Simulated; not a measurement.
# Be7B2, PBE: a self-consistent calculation at fixed positions

Program: an electronic-structure code (development build), plane waves with its own PAW datasets. The cell is a crystal's, with a point defect. It was generated, and needn't be a real material.

## Input

Lengths are in Å, energies in eV and positions fractional. Keys for the starting density, mixing and convergence are left out.

```yaml
crystal:
  lattice:
    - [3.411642, -0.001984, -0.003089]
    - [-0.001984, 3.36168, -0.010004]
    - [-0.006464, -0.020935, 7.015026]
  atoms:
    - { symbol: Be, position: [0.986309, 0.992674, 0.004756] }
    - { symbol: Be, position: [0.991301, 0.50279, 0.49006] }
    - { symbol: Be, position: [0.498022, 0.011543, 0.523762] }
    - { symbol: B, position: [0.018243, 0.515297, 0.168602] }
    - { symbol: B, position: [0.520486, 0.021032, 0.819937] }
    - { symbol: Be, position: [0.997621, 0.993982, 0.30374] }
    - { symbol: Be, position: [0.502437, 0.499802, 0.309334] }
    - { symbol: Be, position: [0.515175, 0.505508, 0.699334] }
    - { symbol: Be, position: [0.002394, 0.003586, 0.698469] }
kpoints:
  mp_grid: { grid: [5, 5, 3], shift: [0.5, 0.0, 0.5] }
magnetization:
  spin_polarized: false
scf:
  occupations: { method: fermi_dirac }
  lower_state_search: "off"
hamiltonian:
  pseudopotentials: { kind: paw }
  xc: pbe
basis:
  ecutwfc: 420
```

## Result

- Free energy: -958.6503 eV per cell, -106.5167 eV per atom (its zero depends on the PAW datasets)
- Energy extrapolated to zero smearing: -958.6173 eV per cell
- Valence electrons: 20
- k-points at the start of the run: 38
- Spin: not polarised

Electrons near each atom are the smooth valence density's integral over a sphere (radii in Å: Be 1.31, B 1.15). The spheres may overlap, only waves up to 11 Å⁻¹ are summed, and the values aren't ionic charges.

| Atom | Electrons |
|---|---|
| Be 1 | 2.08 |
| Be 2 | 2.42 |
| Be 3 | 2.51 |
| B 4 | 2.90 |
| B 5 | 2.97 |
| Be 6 | 2.56 |
| Be 7 | 2.37 |
| Be 8 | 2.55 |
| Be 9 | 2.62 |

Long-wave Fourier components of the smooth valence density, as its integral over the cell times exp(-iG·r), in electrons:

| h k l | d, Å | Re | Im |
|---|---|---|---|
| 0 0 1 | 7.015 | -1.29 | 0.22 |
| 0 0 2 | 3.507 | -2.23 | -0.28 |
| 1 0 0 | 3.412 | 0.76 | 0.24 |
| 0 1 0 | 3.362 | 0.73 | -0.02 |
| 1 0 -1 | 3.070 | 1.08 | 2.83 |
| 1 0 1 | 3.066 | 0.32 | -2.83 |
| 0 1 -1 | 3.039 | 0.14 | -2.66 |
| 0 1 1 | 3.025 | 0.83 | 2.74 |
| 1 0 -2 | 2.448 | 0.48 | 1.33 |
| 1 0 2 | 2.443 | 0.10 | -1.32 |
| 0 1 -2 | 2.434 | -0.15 | -1.21 |
| 0 1 2 | 2.420 | 0.17 | 1.22 |
| 1 -1 0 | 2.396 | -0.92 | -0.06 |
| 1 1 0 | 2.393 | -0.87 | 0.47 |

This state isn't known to be the ground state.
